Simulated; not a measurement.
# W2Se, r2SCAN: a self-consistent calculation at fixed positions

Program: an electronic-structure code (development build), plane waves with its own PAW datasets. The cell is a known structure type with other elements put in, at an estimated volume. It was generated, and needn't be a real material.

## Input

Lengths are in Å, energies in eV and positions fractional. Keys for the starting density, mixing and convergence are left out.

```yaml
crystal:
  lattice:
    - [0.0, 3.460443, 3.460443]
    - [3.460443, 0.0, 3.460443]
    - [3.460443, 3.460443, 0.0]
  atoms:
    - { symbol: W, position: [0.25, 0.25, 0.25] }
    - { symbol: W, position: [0.75, 0.75, 0.75] }
    - { symbol: Se, position: [0.0, 0.0, 0.0] }
kpoints:
  mp_grid: { grid: [5, 5, 5], shift: [0.0, 0.0, 0.0] }
magnetization:
  spin_polarized: false
scf:
  occupations: { method: fermi_dirac, width: 0.0338 }
  lower_state_search: "off"
hamiltonian:
  pseudopotentials: { kind: paw }
  xc: r2scan
basis:
  ecutwfc: 500
```

## Result

- Free energy: -26263.8541 eV per cell, -8754.6180 eV per atom (its zero depends on the PAW datasets)
- Energy extrapolated to zero smearing: -26263.8467 eV per cell
- Valence electrons: 44
- k-points at the start of the run: 10
- Spin: not polarised

Electrons near each atom are the smooth valence density's integral over a sphere (radii in Å: W 1.40, Se 1.40). The spheres may overlap, only waves up to 11 Å⁻¹ are summed, and the values aren't ionic charges.

| Atom | Electrons |
|---|---|
| W 1 | 11.79 |
| W 2 | 11.79 |
| Se 3 | 14.85 |

Long-wave Fourier components of the smooth valence density, as its integral over the cell times exp(-iG·r), in electrons:

| h k l | d, Å | Re | Im |
|---|---|---|---|
| 0 0 1 | 3.996 | 12.5 | 0.00 |
| 0 1 0 | 3.996 | 12.5 | 0.00 |
| 1 0 0 | 3.996 | 12.5 | 0.00 |
| 1 1 1 | 3.996 | 12.5 | 0.00 |
| 0 1 1 | 3.460 | -4.93 | 0.00 |
| 1 0 1 | 3.460 | -4.93 | 0.00 |
| 1 1 0 | 3.460 | -4.93 | 0.00 |
| 0 1 -1 | 2.447 | 20.4 | 0.00 |
| 1 0 -1 | 2.447 | 20.4 | 0.00 |
| 1 1 2 | 2.447 | 20.4 | 0.00 |
| 1 2 1 | 2.447 | 20.4 | 0.00 |
| 1 -1 0 | 2.447 | 20.4 | 0.00 |
| 2 1 1 | 2.447 | 20.4 | 0.00 |
| 0 2 1 | 2.087 | 7.99 | 0.00 |

This state isn't known to be the ground state.
